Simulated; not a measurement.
# Pt2, r2SCAN: a self-consistent calculation at fixed positions

Program: an electronic-structure code (development build), plane waves with its own PAW datasets. The cell is a known structure type with other elements put in, then strained and with its atoms displaced. It was generated, and needn't be a real material.

## Input

Lengths are in Å, energies in eV and positions fractional. Keys for the starting density, mixing and convergence are left out.

```yaml
crystal:
  lattice:
    - [1.386394, 2.414113, 0.0119]
    - [-1.396063, 2.419696, 0.0144]
    - [-0.003948, 0.023976, 4.29179]
  atoms:
    - { symbol: Pt, position: [0.386049, 0.263163, 0.249269] }
    - { symbol: Pt, position: [0.603312, 0.682141, 0.759788] }
kpoints:
  mp_grid: { grid: [7, 7, 4], shift: [0.0, 0.0, 0.5] }
magnetization:
  spin_polarized: false
scf:
  occupations: { method: fermi_dirac }
  lower_state_search: "off"
hamiltonian:
  pseudopotentials: { kind: paw }
  xc: r2scan
basis:
  ecutwfc: 500
```

## Result

- Free energy: -25073.1581 eV per cell, -12536.5790 eV per atom (its zero depends on the PAW datasets)
- Energy extrapolated to zero smearing: -25073.1156 eV per cell
- Valence electrons: 36
- k-points at the start of the run: 98
- Spin: not polarised

Electrons near each atom are the smooth valence density's integral over a sphere (radii in Å: Pt 1.40). The spheres may overlap, only waves up to 11 Å⁻¹ are summed, and the values aren't ionic charges.

| Atom | Electrons |
|---|---|
| Pt 1 | 17.27 |
| Pt 2 | 17.27 |

Long-wave Fourier components of the smooth valence density, as its integral over the cell times exp(-iG·r), in electrons:

| h k l | d, Å | Re | Im |
|---|---|---|---|
| 0 0 1 | 4.292 | 0.92 | -0.03 |
| 1 1 0 | 2.417 | -6.93 | -1.44 |
| 0 1 0 | 2.416 | -4.21 | -0.73 |
| 1 0 0 | 2.407 | -13.2 | -0.44 |
| 0 0 2 | 2.146 | -14.3 | 0.81 |
| 1 1 1 | 2.116 | 12.4 | 2.21 |
| 0 1 1 | 2.111 | -13.5 | -1.95 |
| 1 0 1 | 2.103 | -9.11 | -0.05 |
| 0 1 -1 | 2.099 | 13.0 | 2.64 |
| 1 0 -1 | 2.096 | 8.32 | 0.52 |
| 1 1 -1 | 2.096 | -12.4 | -2.96 |
| 1 1 2 | 1.613 | 3.82 | 0.57 |
| 0 1 2 | 1.610 | 1.52 | 0.17 |
| 1 0 2 | 1.605 | 5.87 | -0.14 |

This state isn't known to be the ground state.
